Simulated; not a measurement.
# InCoDy3, r2SCAN: a self-consistent calculation at fixed positions

Program: an electronic-structure code (development build), plane waves with its own PAW datasets. The cell is a known structure type with other elements put in, at an estimated volume. It was generated, and needn't be a real material.

## Input

Lengths are in Å, energies in eV and positions fractional. Keys for the starting density, mixing and convergence are left out.

```yaml
crystal:
  lattice:
    - [4.844361, 0.0, 0.0]
    - [0.0, 4.844361, 0.0]
    - [0.0, 0.0, 4.844361]
  atoms:
    - { symbol: In, position: [0.0, 0.0, 0.0] }
    - { symbol: Co, position: [0.5, 0.5, 0.5] }
    - { symbol: Dy, position: [0.5, 0.5, 0.0] }
    - { symbol: Dy, position: [0.0, 0.5, 0.5] }
    - { symbol: Dy, position: [0.5, 0.0, 0.5] }
kpoints:
  mp_grid: { grid: [4, 4, 4], shift: [0.0, 0.0, 0.0] }
magnetization:
  spin_polarized: false
scf:
  occupations: { method: cold, width: 0.0353 }
hamiltonian:
  pseudopotentials: { kind: paw }
  xc: r2scan
basis:
  ecutwfc: 500
```

## Result

- Free energy: -42583.6331 eV per cell, -8516.7266 eV per atom (its zero depends on the PAW datasets)
- Energy extrapolated to zero smearing: -42583.6312 eV per cell
- Valence electrons: 90
- k-points at the start of the run: 36 (the crystal's symmetry wasn't imposed)
- Spin: not polarised

Electrons near each atom are the smooth valence density's integral over a sphere (radii in Å: In 1.40, Co 1.39, Dy 1.40). The spheres may overlap, only waves up to 11 Å⁻¹ are summed, and the values aren't ionic charges.

| Atom | Electrons |
|---|---|
| In 1 | 11.51 |
| Co 2 | 17.58 |
| Dy 3 | 18.11 |
| Dy 4 | 18.11 |
| Dy 5 | 18.11 |

Long-wave Fourier components of the smooth valence density, as its integral over the cell times exp(-iG·r), in electrons:

| h k l | d, Å | Re | Im |
|---|---|---|---|
| 0 0 1 | 4.844 | -21.0 | 0.00 |
| 0 1 0 | 4.844 | -21.0 | 0.00 |
| 1 0 0 | 4.844 | -21.0 | 0.00 |
| 0 1 1 | 3.425 | 8.31 | 0.00 |
| 0 1 -1 | 3.425 | 8.29 | 0.00 |
| 1 0 1 | 3.425 | 8.31 | 0.00 |
| 1 0 -1 | 3.425 | 8.29 | 0.00 |
| 1 1 0 | 3.425 | 8.31 | 0.00 |
| 1 -1 0 | 3.425 | 8.29 | 0.00 |
| 1 1 1 | 2.797 | 30.7 | 0.00 |
| 1 1 -1 | 2.797 | 30.7 | 0.00 |
| 1 -1 1 | 2.797 | 30.7 | 0.00 |
| 1 -1 -1 | 2.797 | 30.7 | 0.00 |
| 0 0 2 | 2.422 | 49.0 | 0.00 |

This state isn't known to be the ground state.
